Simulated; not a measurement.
# O6Na2H6, a composed functional: a self-consistent calculation at fixed positions

Program: an electronic-structure code (development build), plane waves with its own PAW datasets. The cell is a crystal's, with a point defect. It was generated, and needn't be a real material.

## Input

Lengths are in Å, energies in eV and positions fractional. Keys for the starting density, mixing and convergence are left out.

```yaml
crystal:
  lattice:
    - [2.698536, 5.068408, 0.03182]
    - [-2.84533, 5.153159, -0.002487]
    - [0.027976, 0.013811, 4.665891]
  atoms:
    - { symbol: O, position: [0.319893, 0.726604, 0.264612] }
    - { symbol: O, position: [0.993447, 0.276252, 0.222272] }
    - { symbol: O, position: [0.707538, 0.989184, 0.25517] }
    - { symbol: O, position: [0.711731, 0.261838, 0.76358] }
    - { symbol: O, position: [0.03961, 0.69069, 0.718304] }
    - { symbol: O, position: [0.280923, 0.03506, 0.717117] }
    - { symbol: Na, position: [0.328052, 0.335024, 0.008711] }
    - { symbol: Na, position: [0.655669, 0.669056, 0.004811] }
    - { symbol: H, position: [0.345271, 0.814931, 0.410211] }
    - { symbol: H, position: [0.859981, 0.323986, 0.390324] }
    - { symbol: H, position: [0.791136, 0.855315, 0.403478] }
    - { symbol: H, position: [0.630824, 0.212134, 0.593236] }
    - { symbol: H, position: [0.145315, 0.667336, 0.587126] }
    - { symbol: H, position: [0.198246, 0.144317, 0.582405] }
kpoints:
  mp_grid: { grid: [4, 4, 4], shift: [0.0, 0.0, 0.5] }
magnetization:
  spin_polarized: false
scf:
  occupations: { method: fermi_dirac }
  lower_state_search: "off"
hamiltonian:
  pseudopotentials: { kind: paw }
  xc:
    exchange: { pbe: { weight: 1.0, kappa: 0.877, mu: 0.2393 } }
    correlation: pbe
basis:
  ecutwfc: 420
```

## Result

- Free energy: -6479.5956 eV per cell, -462.8283 eV per atom (its zero depends on the PAW datasets)
- Energy extrapolated to zero smearing: -6479.3510 eV per cell
- Valence electrons: 60
- k-points at the start of the run: 32
- Spin: not polarised

Electrons near each atom are the smooth valence density's integral over a sphere (radii in Å: O 0.95, Na 1.40, H 0.66). The spheres may overlap, only waves up to 11 Å⁻¹ are summed, and the values aren't ionic charges.

| Atom | Electrons |
|---|---|
| O 1 | 5.70 |
| O 2 | 5.59 |
| O 3 | 5.64 |
| O 4 | 5.54 |
| O 5 | 5.80 |
| O 6 | 5.77 |
| Na 7 | 8.45 |
| Na 8 | 8.46 |
| H 9 | 1.22 |
| H 10 | 0.94 |
| H 11 | 1.08 |
| H 12 | 0.89 |
| H 13 | 1.57 |
| H 14 | 1.46 |

Long-wave Fourier components of the smooth valence density, as its integral over the cell times exp(-iG·r), in electrons:

| h k l | d, Å | Re | Im |
|---|---|---|---|
| 1 1 0 | 5.109 | -1.73 | -0.81 |
| 0 1 0 | 4.933 | -0.30 | -1.06 |
| 1 0 0 | 4.812 | -2.88 | -1.39 |
| 0 0 1 | 4.666 | 10.5 | -0.87 |
| 1 1 1 | 3.456 | -9.92 | -1.01 |
| 1 1 -1 | 3.435 | -3.46 | -1.16 |
| 0 1 -1 | 3.403 | -10.4 | -1.68 |
| 0 1 1 | 3.376 | -6.16 | -2.77 |
| 1 0 1 | 3.373 | -5.09 | 3.00 |
| 1 0 -1 | 3.327 | -9.29 | 0.24 |
| 1 2 0 | 2.941 | 0.75 | -0.15 |
| 2 1 0 | 2.864 | 0.53 | 1.85 |
| 1 -1 0 | 2.771 | 0.33 | 2.34 |
| 2 2 0 | 2.554 | -14.2 | -0.95 |

This state isn't known to be the ground state.
